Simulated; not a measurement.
# In4S8Mn2, PBE: a self-consistent calculation at fixed positions

Program: an electronic-structure code (development build), plane waves with its own PAW datasets. The cell is disordered. It was generated, and needn't be a real material.

## Input

Lengths are in Å, energies in eV and positions fractional. Keys for the starting density, mixing and convergence are left out.

```yaml
crystal:
  lattice:
    - [7.225852, 0.190675, 1.154084]
    - [0.774709, 6.126834, 0.972017]
    - [-0.394444, -0.748123, 7.236471]
  atoms:
    - { symbol: In, position: [0.048946, 0.455318, 0.067861] }
    - { symbol: In, position: [0.050054, 0.73644, 0.561321] }
    - { symbol: In, position: [0.176404, 0.042754, 0.840697] }
    - { symbol: In, position: [0.041378, 0.24729, 0.468043] }
    - { symbol: S, position: [0.348953, 0.37981, 0.63158] }
    - { symbol: S, position: [0.724789, 0.905576, 0.809422] }
    - { symbol: S, position: [0.365835, 0.910026, 0.169083] }
    - { symbol: S, position: [0.525043, 0.248565, 0.064158] }
    - { symbol: S, position: [0.757232, 0.440494, 0.756848] }
    - { symbol: S, position: [0.437098, 0.782045, 0.580341] }
    - { symbol: S, position: [0.378147, 0.617559, 0.914199] }
    - { symbol: S, position: [0.948784, 0.891106, 0.195142] }
    - { symbol: Mn, position: [0.656875, 0.10145, 0.447798] }
    - { symbol: Mn, position: [0.65344, 0.566562, 0.273231] }
kpoints:
  mp_grid: { grid: [3, 3, 3], shift: [0.5, 0.5, 0.0] }
magnetization:
  spin_polarized: false
scf:
  occupations: { method: fermi_dirac }
  lower_state_search: "off"
hamiltonian:
  pseudopotentials: { kind: paw }
  xc: pbe
basis:
  ecutwfc: 420
```

## Result

- Free energy: -37395.0129 eV per cell, -2671.0723 eV per atom (its zero depends on the PAW datasets)
- Energy extrapolated to zero smearing: -37394.6358 eV per cell
- Valence electrons: 130
- k-points at the start of the run: 14
- Spin: not polarised

Electrons near each atom are the smooth valence density's integral over a sphere (radii in Å: In 1.40, S 1.32, Mn 1.40). The spheres may overlap, only waves up to 11 Å⁻¹ are summed, and the values aren't ionic charges.

| Atom | Electrons |
|---|---|
| In 1 | 11.27 |
| In 2 | 11.28 |
| In 3 | 11.31 |
| In 4 | 11.32 |
| S 5 | 5.08 |
| S 6 | 4.92 |
| S 7 | 4.99 |
| S 8 | 4.94 |
| S 9 | 4.94 |
| S 10 | 5.05 |
| S 11 | 5.04 |
| S 12 | 5.05 |
| Mn 13 | 13.75 |
| Mn 14 | 13.72 |

Long-wave Fourier components of the smooth valence density, as its integral over the cell times exp(-iG·r), in electrons:

| h k l | d, Å | Re | Im |
|---|---|---|---|
| 0 0 1 | 7.245 | -12.9 | -3.63 |
| 1 0 0 | 7.178 | 6.97 | 1.79 |
| 0 1 0 | 6.155 | -0.83 | -2.15 |
| 1 0 1 | 5.357 | 15.1 | -6.08 |
| 1 1 0 | 5.119 | 0.05 | -6.69 |
| 1 0 -1 | 4.876 | -17.3 | -16.6 |
| 0 1 1 | 4.763 | -9.25 | 12.1 |
| 0 1 -1 | 4.622 | -6.98 | -6.80 |
| 1 1 1 | 4.375 | -9.39 | -6.26 |
| 1 -1 0 | 4.326 | -2.46 | -2.03 |
| 1 1 -1 | 4.010 | -1.29 | -12.6 |
| 1 -1 1 | 3.773 | 6.07 | -4.03 |
| 1 -1 -1 | 3.658 | 4.23 | -7.19 |
| 0 0 2 | 3.623 | 9.57 | 0.76 |

This state isn't known to be the ground state.
